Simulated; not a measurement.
# Sn2Al2Sr3, RPBE with spin-orbit coupling: a self-consistent calculation at fixed positions

Program: an electronic-structure code (development build), plane waves with its own PAW datasets. The cell is strained, with displaced atoms. It was generated, and needn't be a real material.

## Input

Lengths are in Å, energies in eV and positions fractional. Keys for the starting density, mixing and convergence are left out.

```yaml
crystal:
  lattice:
    - [-0.011711, 0.005611, 4.918774]
    - [4.462025, 0.005899, -0.010577]
    - [2.249945, 9.859628, -2.453443]
  atoms:
    - { symbol: Sn, position: [0.314057, 0.596065, 0.729488] }
    - { symbol: Sn, position: [0.661198, 0.379723, 0.305196] }
    - { symbol: Al, position: [0.470835, 0.085506, 0.860968] }
    - { symbol: Al, position: [0.575115, 0.918278, 0.112502] }
    - { symbol: Sr, position: [0.957512, 0.519825, 0.007328] }
    - { symbol: Sr, position: [0.199292, 0.790262, 0.382883] }
    - { symbol: Sr, position: [0.840914, 0.231228, 0.657229] }
kpoints:
  mp_grid: { grid: [4, 4, 2], shift: [0.0, 0.0, 0.5] }
magnetization:
  noncollinear: true
  spin_orbit: true
scf:
  occupations: { method: fermi_dirac }
hamiltonian:
  pseudopotentials: { kind: paw_fr }
  xc: rpbe
basis:
  ecutwfc: 420
```

## Result

- Free energy: -23807.4454 eV per cell, -3401.0636 eV per atom (its zero depends on the PAW datasets)
- Energy extrapolated to zero smearing: -23807.4029 eV per cell
- Valence electrons: 64
- k-points at the start of the run: 16
- Spin: spinor wavefunctions, with every site's spin moment under 0.01 μB

Electrons near each atom are the smooth valence density's integral over a sphere (radii in Å: Sn 1.40, Al 1.40, Sr 1.40). The spheres may overlap, only waves up to 11 Å⁻¹ are summed, and the values aren't ionic charges.

| Atom | Electrons |
|---|---|
| Sn 1 | 12.51 |
| Sn 2 | 12.32 |
| Al 3 | 2.24 |
| Al 4 | 1.99 |
| Sr 5 | 8.03 |
| Sr 6 | 8.03 |
| Sr 7 | 8.11 |

Long-wave Fourier components of the smooth valence density, as its integral over the cell times exp(-iG·r), in electrons:

| h k l | d, Å | Re | Im |
|---|---|---|---|
| 0 0 1 | 9.859 | -5.15 | 2.04 |
| 0 0 2 | 4.930 | -14.6 | 4.23 |
| 1 0 0 | 4.775 | -0.54 | 0.75 |
| 1 0 -1 | 4.770 | -6.97 | -0.29 |
| 0 1 1 | 4.354 | -4.69 | 0.04 |
| 0 1 0 | 4.349 | -18.1 | -0.66 |
| 1 0 1 | 3.942 | 13.0 | 3.71 |
| 1 0 -2 | 3.934 | 9.16 | 5.68 |
| 0 1 2 | 3.696 | 3.41 | 2.34 |
| 0 1 -1 | 3.687 | 0.16 | 2.63 |
| 1 -1 -1 | 3.313 | 21.6 | 0.82 |
| 1 1 0 | 3.297 | 19.3 | 0.15 |
| 0 0 3 | 3.287 | 23.3 | -7.87 |
| 1 -1 -2 | 3.141 | -14.1 | -3.86 |

This state isn't known to be the ground state.
